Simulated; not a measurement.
# Pb3Lu4Cd4, r2SCAN: a self-consistent calculation at fixed positions

Program: an electronic-structure code (development build), plane waves with its own PAW datasets. The cell is a crystal's, with a point defect. It was generated, and needn't be a real material.

## Input

Lengths are in Å, energies in eV and positions fractional. Keys for the starting density, mixing and convergence are left out.

```yaml
crystal:
  lattice:
    - [7.354073, 4.3299, -0.20785]
    - [-2.312092, 4.088686, -0.058903]
    - [-0.116201, -0.173214, 7.612476]
  atoms:
    - { symbol: Pb, position: [0.6713, 0.014628, 0.292743] }
    - { symbol: Pb, position: [0.31461, 0.966175, 0.806748] }
    - { symbol: Pb, position: [0.834997, 0.517273, 0.76649] }
    - { symbol: Lu, position: [0.978296, 0.95371, 0.987312] }
    - { symbol: Lu, position: [0.494884, 0.473008, 0.980393] }
    - { symbol: Lu, position: [0.977566, 0.986436, 0.483472] }
    - { symbol: Lu, position: [0.512613, 0.520947, 0.530992] }
    - { symbol: Cd, position: [0.155102, 0.52421, 0.686417] }
    - { symbol: Cd, position: [0.652488, 0.991045, 0.669558] }
    - { symbol: Cd, position: [0.329874, 0.037955, 0.159333] }
    - { symbol: Cd, position: [0.836343, 0.505125, 0.170677] }
kpoints:
  mp_grid: { grid: [2, 4, 3], shift: [0.0, 0.0, 0.5] }
magnetization:
  spin_polarized: false
scf:
  occupations: { method: gaussian, width: 0.1013 }
  lower_state_search: "off"
hamiltonian:
  pseudopotentials: { kind: paw }
  xc: r2scan
basis:
  ecutwfc: 500
```

## Result

- Free energy: -127809.0247 eV per cell, -11619.0022 eV per atom (its zero depends on the PAW datasets)
- Energy extrapolated to zero smearing: -127809.0122 eV per cell
- Valence electrons: 222
- k-points at the start of the run: 14
- Spin: not polarised

Electrons near each atom are the smooth valence density's integral over a sphere (radii in Å: Pb 1.40, Lu 1.40, Cd 1.40). The spheres may overlap, only waves up to 11 Å⁻¹ are summed, and the values aren't ionic charges.

| Atom | Electrons |
|---|---|
| Pb 1 | 12.23 |
| Pb 2 | 12.30 |
| Pb 3 | 12.28 |
| Lu 4 | 22.79 |
| Lu 5 | 22.78 |
| Lu 6 | 22.71 |
| Lu 7 | 22.79 |
| Cd 8 | 18.91 |
| Cd 9 | 19.01 |
| Cd 10 | 18.81 |
| Cd 11 | 18.87 |

Long-wave Fourier components of the smooth valence density, as its integral over the cell times exp(-iG·r), in electrons:

| h k l | d, Å | Re | Im |
|---|---|---|---|
| 1 0 0 | 8.525 | -4.53 | 17.5 |
| 0 0 1 | 7.604 | 5.32 | 20.2 |
| 1 0 -1 | 5.817 | -9.69 | -9.05 |
| 1 0 1 | 5.542 | 11.6 | -11.5 |
| 0 1 0 | 4.695 | 9.44 | 9.44 |
| 2 0 0 | 4.263 | 33.9 | 14.4 |
| 1 1 0 | 4.142 | 28.5 | 5.93 |
| 1 -1 0 | 4.084 | 32.6 | -16.4 |
| 0 1 -1 | 4.039 | 8.03 | 12.4 |
| 0 1 1 | 3.953 | -11.6 | -20.1 |
| 0 0 2 | 3.802 | 16.2 | -34.0 |
| 2 0 -1 | 3.798 | -31.3 | 31.9 |
| 1 1 -1 | 3.708 | 16.3 | -21.5 |
| 2 0 1 | 3.643 | 23.3 | 38.4 |

This state isn't known to be the ground state.
